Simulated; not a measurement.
# Al2Ti2O8, r2SCAN: a self-consistent calculation at fixed positions

Program: an electronic-structure code (development build), plane waves with its own PAW datasets. The cell is a known structure type with other elements put in, then strained and with its atoms displaced. It was generated, and needn't be a real material.

## Input

Lengths are in Å, energies in eV and positions fractional. Keys for the starting density, mixing and convergence are left out.

```yaml
crystal:
  lattice:
    - [4.392097, 2.896128, -0.0603]
    - [4.245653, -2.663331, -0.016117]
    - [0.211055, 0.039798, -4.421248]
  atoms:
    - { symbol: Al, position: [0.256112, 0.252691, 0.505731] }
    - { symbol: Al, position: [0.742455, 0.740837, 0.495119] }
    - { symbol: Ti, position: [0.759116, 0.245384, 0.009342] }
    - { symbol: Ti, position: [0.22692, 0.773417, 0.988455] }
    - { symbol: O, position: [0.393862, 0.903132, 0.709181] }
    - { symbol: O, position: [0.105254, 0.602052, 0.301097] }
    - { symbol: O, position: [0.60948, 0.08351, 0.299722] }
    - { symbol: O, position: [0.90209, 0.396903, 0.70315] }
    - { symbol: O, position: [0.120337, 0.105907, 0.226692] }
    - { symbol: O, position: [0.886242, 0.894829, 0.782348] }
    - { symbol: O, position: [0.415019, 0.40006, 0.79393] }
    - { symbol: O, position: [0.597711, 0.59353, 0.193973] }
kpoints:
  mp_grid: { grid: [4, 4, 4], shift: [0.5, 0.0, 0.0] }
magnetization:
  spin_polarized: false
scf:
  occupations: { method: fermi_dirac, width: 0.0829 }
  lower_state_search: "off"
hamiltonian:
  pseudopotentials: { kind: paw }
  xc: r2scan
basis:
  ecutwfc: 500
```

## Result

- Free energy: -10649.1730 eV per cell, -887.4311 eV per atom (its zero depends on the PAW datasets)
- Energy extrapolated to zero smearing: -10649.1015 eV per cell
- Valence electrons: 78
- k-points at the start of the run: 32
- Spin: not polarised

Electrons near each atom are the smooth valence density's integral over a sphere (radii in Å: Al 1.40, Ti 1.40, O 0.95). The spheres may overlap, only waves up to 11 Å⁻¹ are summed, and the values aren't ionic charges.

| Atom | Electrons |
|---|---|
| Al 1 | 4.56 |
| Al 2 | 4.47 |
| Ti 3 | 12.97 |
| Ti 4 | 12.96 |
| O 5 | 5.94 |
| O 6 | 5.86 |
| O 7 | 5.90 |
| O 8 | 5.89 |
| O 9 | 5.82 |
| O 10 | 5.82 |
| O 11 | 5.78 |
| O 12 | 5.82 |

Long-wave Fourier components of the smooth valence density, as its integral over the cell times exp(-iG·r), in electrons:

| h k l | d, Å | Re | Im |
|---|---|---|---|
| 1 0 0 | 4.783 | 0.95 | 0.17 |
| 0 1 0 | 4.560 | 1.64 | 0.06 |
| 0 0 1 | 4.419 | 14.4 | 0.32 |
| 1 1 0 | 4.308 | 14.9 | -0.50 |
| 1 0 1 | 3.320 | 0.11 | 0.38 |
| 0 1 1 | 3.201 | -0.70 | 0.12 |
| 1 0 -1 | 3.177 | 0.12 | 0.54 |
| 1 1 1 | 3.175 | 18.8 | -0.05 |
| 0 1 -1 | 3.147 | 1.27 | 0.30 |
| 1 1 -1 | 3.002 | 18.2 | -1.16 |
| 1 -1 0 | 2.776 | -12.6 | -1.39 |
| 2 1 0 | 2.607 | -1.38 | -0.03 |
| 1 2 0 | 2.498 | -1.94 | 0.23 |
| 2 0 0 | 2.392 | -4.06 | -1.44 |

This state isn't known to be the ground state.
